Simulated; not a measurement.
# EuReO6Ba2, r2SCAN: a self-consistent calculation at fixed positions

Program: an electronic-structure code (development build), plane waves with its own PAW datasets. The cell matches entry 1534222 of the Crystallography Open Database, at 1.003 times its volume per atom.

## Input

Lengths are in Å, energies in eV and positions fractional. Keys for the starting density, mixing and convergence are left out.

```yaml
crystal:
  lattice:
    - [0.0, 4.22267, 4.22267]
    - [4.22267, 0.0, 4.22267]
    - [4.22267, 4.22267, 0.0]
  atoms:
    - { symbol: Eu, position: [0.5, 0.5, 0.5] }
    - { symbol: Re, position: [0.0, 0.0, 0.0] }
    - { symbol: O, position: [0.75, 0.25, 0.25] }
    - { symbol: O, position: [0.25, 0.75, 0.25] }
    - { symbol: O, position: [0.25, 0.75, 0.75] }
    - { symbol: O, position: [0.75, 0.25, 0.75] }
    - { symbol: O, position: [0.25, 0.25, 0.75] }
    - { symbol: O, position: [0.75, 0.75, 0.25] }
    - { symbol: Ba, position: [0.25, 0.25, 0.25] }
    - { symbol: Ba, position: [0.75, 0.75, 0.75] }
kpoints:
  mp_grid: { grid: [4, 4, 4], shift: [0.0, 0.0, 0.0] }
magnetization:
  spin_polarized: false
scf:
  occupations: { method: cold, width: 0.0133 }
hamiltonian:
  pseudopotentials: { kind: paw }
  xc: r2scan
total_charge: 1
basis:
  ecutwfc: 500
```

## Result

- Free energy: -35016.3608 eV per cell, -3501.6361 eV per atom (its zero depends on the PAW datasets)
- Energy extrapolated to zero smearing: -35016.3603 eV per cell
- Valence electrons: 87
- k-points at the start of the run: 8
- Spin: not polarised

Electrons near each atom are the smooth valence density's integral over a sphere (radii in Å: Eu 1.40, Re 1.40, O 0.95, Ba 1.40). The spheres may overlap, only waves up to 11 Å⁻¹ are summed, and the values aren't ionic charges.

| Atom | Electrons |
|---|---|
| Eu 1 | 15.32 |
| Re 2 | 13.32 |
| O 3 | 5.66 |
| O 4 | 5.66 |
| O 5 | 5.66 |
| O 6 | 5.66 |
| O 7 | 5.66 |
| O 8 | 5.66 |
| Ba 9 | 7.31 |
| Ba 10 | 7.31 |

Long-wave Fourier components of the smooth valence density, as its integral over the cell times exp(-iG·r), in electrons:

| h k l | d, Å | Re | Im |
|---|---|---|---|
| 0 0 1 | 4.876 | -1.79 | 0.00 |
| 0 1 0 | 4.876 | -1.79 | 0.00 |
| 1 0 0 | 4.876 | -1.79 | 0.00 |
| 1 1 1 | 4.876 | -1.79 | 0.00 |
| 0 1 1 | 4.223 | 22.2 | 0.00 |
| 1 0 1 | 4.223 | 22.2 | 0.00 |
| 1 1 0 | 4.223 | 22.2 | 0.00 |
| 0 1 -1 | 2.986 | 15.2 | 0.00 |
| 1 0 -1 | 2.986 | 15.2 | 0.00 |
| 1 1 2 | 2.986 | 15.2 | 0.00 |
| 1 2 1 | 2.986 | 15.2 | 0.00 |
| 1 -1 0 | 2.986 | 15.2 | 0.00 |
| 2 1 1 | 2.986 | 15.2 | 0.00 |
| 0 1 2 | 2.546 | -1.49 | 0.00 |

This state isn't known to be the ground state.
